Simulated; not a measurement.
# SePr, ωPBEh: a self-consistent calculation at fixed positions

Program: an electronic-structure code (development build), plane waves with its own PAW datasets. The cell is a known structure type with other elements put in, at an estimated volume. It was generated, and needn't be a real material.

## Input

Lengths are in Å, energies in eV and positions fractional. Keys for the starting density, mixing and convergence are left out.

```yaml
crystal:
  lattice:
    - [0.0, 3.018032, 3.018032]
    - [3.018032, 0.0, 3.018032]
    - [3.018032, 3.018032, 0.0]
  atoms:
    - { symbol: Se, position: [0.5, 0.5, 0.5] }
    - { symbol: Pr, position: [0.0, 0.0, 0.0], spin: 2.0 }
kpoints:
  mp_grid: { grid: [3, 3, 3], shift: [0, 0, 0] }
magnetization:
  spin_polarized: true
scf:
  occupations: { method: fermi_dirac }
hamiltonian:
  pseudopotentials: { kind: paw }
  xc: wpbeh
basis:
  ecutwfc: 420
```

## Result

The hybrid ran on the mesh above. Its free energy and density were then corrected to a 5×5×5 mesh, by adding the change that a PBE run showed between the two meshes.

- Free energy: -12406.8685 eV per cell, -6203.4343 eV per atom (its zero depends on the PAW datasets)
- Valence electrons: 29
- Spin: collinear
- Total spin moment of the cell: about 2.5 μB

Electrons near each atom are the smooth valence density's integral over a sphere (radii in Å: Se 1.40, Pr 1.40). The spheres may overlap, only waves up to 11 Å⁻¹ are summed, and the values aren't ionic charges. The spin moments are the program's own, from other spheres that don't overlap.

| Atom | Electrons | Spin moment, μB |
|---|---|---|
| Se 1 | 15.19 | -0.01 |
| Pr 2 | 10.36 | 2.23 |

Long-wave Fourier components of the smooth valence density, as its integral over the cell times exp(-iG·r), in electrons:

| h k l | d, Å | Re | Im |
|---|---|---|---|
| 0 0 1 | 3.485 | -5.23 | 0.00 |
| 0 1 0 | 3.485 | -5.22 | 0.00 |
| 1 0 0 | 3.485 | -5.21 | 0.00 |
| 1 1 1 | 3.485 | -5.23 | 0.00 |
| 0 1 1 | 3.018 | 16.6 | 0.00 |
| 1 0 1 | 3.018 | 16.6 | 0.00 |
| 1 1 0 | 3.018 | 16.5 | 0.00 |
| 0 1 -1 | 2.134 | 11.2 | 0.00 |
| 1 0 -1 | 2.134 | 11.2 | 0.00 |
| 1 1 2 | 2.134 | 11.2 | 0.00 |
| 1 2 1 | 2.134 | 11.2 | 0.00 |
| 1 -1 0 | 2.134 | 11.2 | 0.00 |
| 2 1 1 | 2.134 | 11.2 | 0.00 |
| 0 1 2 | 1.820 | -5.23 | 0.00 |

This state isn't known to be the ground state. A hybrid can settle in a wrong state on a partly filled d or f shell, so these values are doubtful.
